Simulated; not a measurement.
# Ba2Al2Ge2H2, a composed functional: a self-consistent calculation at fixed positions

Program: an electronic-structure code (development build), plane waves with its own PAW datasets. The cell is a known structure type with other elements put in, at an estimated volume, with no exact symmetry. It was generated, and needn't be a real material.

## Input

Lengths are in Å, energies in eV and positions fractional. Keys for the starting density, mixing and convergence are left out.

```yaml
crystal:
  lattice:
    - [2.12932097, 3.68885371, -5.03074139]
    - [-2.25351314, 3.93285941, 0.12429602]
    - [2.03661415, 3.97993571, 5.20210967]
  atoms:
    - { symbol: Ba, position: [0.006864, 0.991273, 0.996866] }
    - { symbol: Ba, position: [0.512523, 0.971218, 0.519015] }
    - { symbol: Al, position: [0.064726, 0.6748, 0.601715] }
    - { symbol: Al, position: [0.57512, 0.667994, 0.109378] }
    - { symbol: Ge, position: [0.430899, 0.371532, 0.881852] }
    - { symbol: Ge, position: [0.944922, 0.315897, 0.398047] }
    - { symbol: H, position: [0.391716, 0.658735, 0.271926] }
    - { symbol: H, position: [0.894173, 0.652497, 0.772214] }
kpoints:
  mp_grid: { grid: [2, 3, 2], shift: [0, 0, 0] }
magnetization:
  spin_polarized: false
scf:
  occupations: { method: fermi_dirac, width: 0.0384 }
hamiltonian:
  pseudopotentials: { kind: paw }
  xc:
    exchange: pbe
    correlation: pbe
    exx: { coeff: 0.254, omega: 0.102 }
basis:
  ecutwfc: 420
```

## Result

The hybrid ran on the mesh above. Its free energy and density were then corrected to a 3×5×3 mesh, by adding the change that a PBE run showed between the two meshes.

- Free energy: -21612.5793 eV per cell, -2701.5724 eV per atom (its zero depends on the PAW datasets)
- Valence electrons: 56
- k-points at the start of the run: 8
- Spin: not polarised

Electrons near each atom are the smooth valence density's integral over a sphere (radii in Å: Ba 1.40, Al 1.40, Ge 1.40, H 0.66). The spheres may overlap, only waves up to 11 Å⁻¹ are summed, and the values aren't ionic charges.

| Atom | Electrons |
|---|---|
| Ba 1 | 7.38 |
| Ba 2 | 7.40 |
| Al 3 | 2.18 |
| Al 4 | 2.08 |
| Ge 5 | 13.00 |
| Ge 6 | 13.02 |
| H 7 | 0.68 |
| H 8 | 0.70 |

Long-wave Fourier components of the smooth valence density, as its integral over the cell times exp(-iG·r), in electrons:

| h k l | d, Å | Re | Im |
|---|---|---|---|
| 0 0 1 | 6.044 | -0.83 | 1.94 |
| 1 0 0 | 5.973 | 0.48 | -0.68 |
| 1 0 -1 | 5.110 | -12.1 | 5.06 |
| 0 1 1 | 4.229 | -2.82 | -0.25 |
| 1 1 0 | 4.055 | 2.90 | -1.08 |
| 1 1 1 | 3.876 | -2.48 | 16.3 |
| 0 1 0 | 3.855 | -4.32 | -13.8 |
| 1 0 1 | 3.713 | -2.57 | -17.1 |
| 0 1 2 | 3.173 | 23.3 | -14.6 |
| 1 -1 -1 | 3.141 | 11.6 | -19.0 |
| 1 0 -2 | 3.111 | 0.99 | -0.25 |
| 2 0 -1 | 3.082 | -0.11 | 0.40 |
| 0 0 2 | 3.022 | 9.12 | 17.8 |
| 1 1 -1 | 3.018 | 22.6 | 13.5 |

This state isn't known to be the ground state.
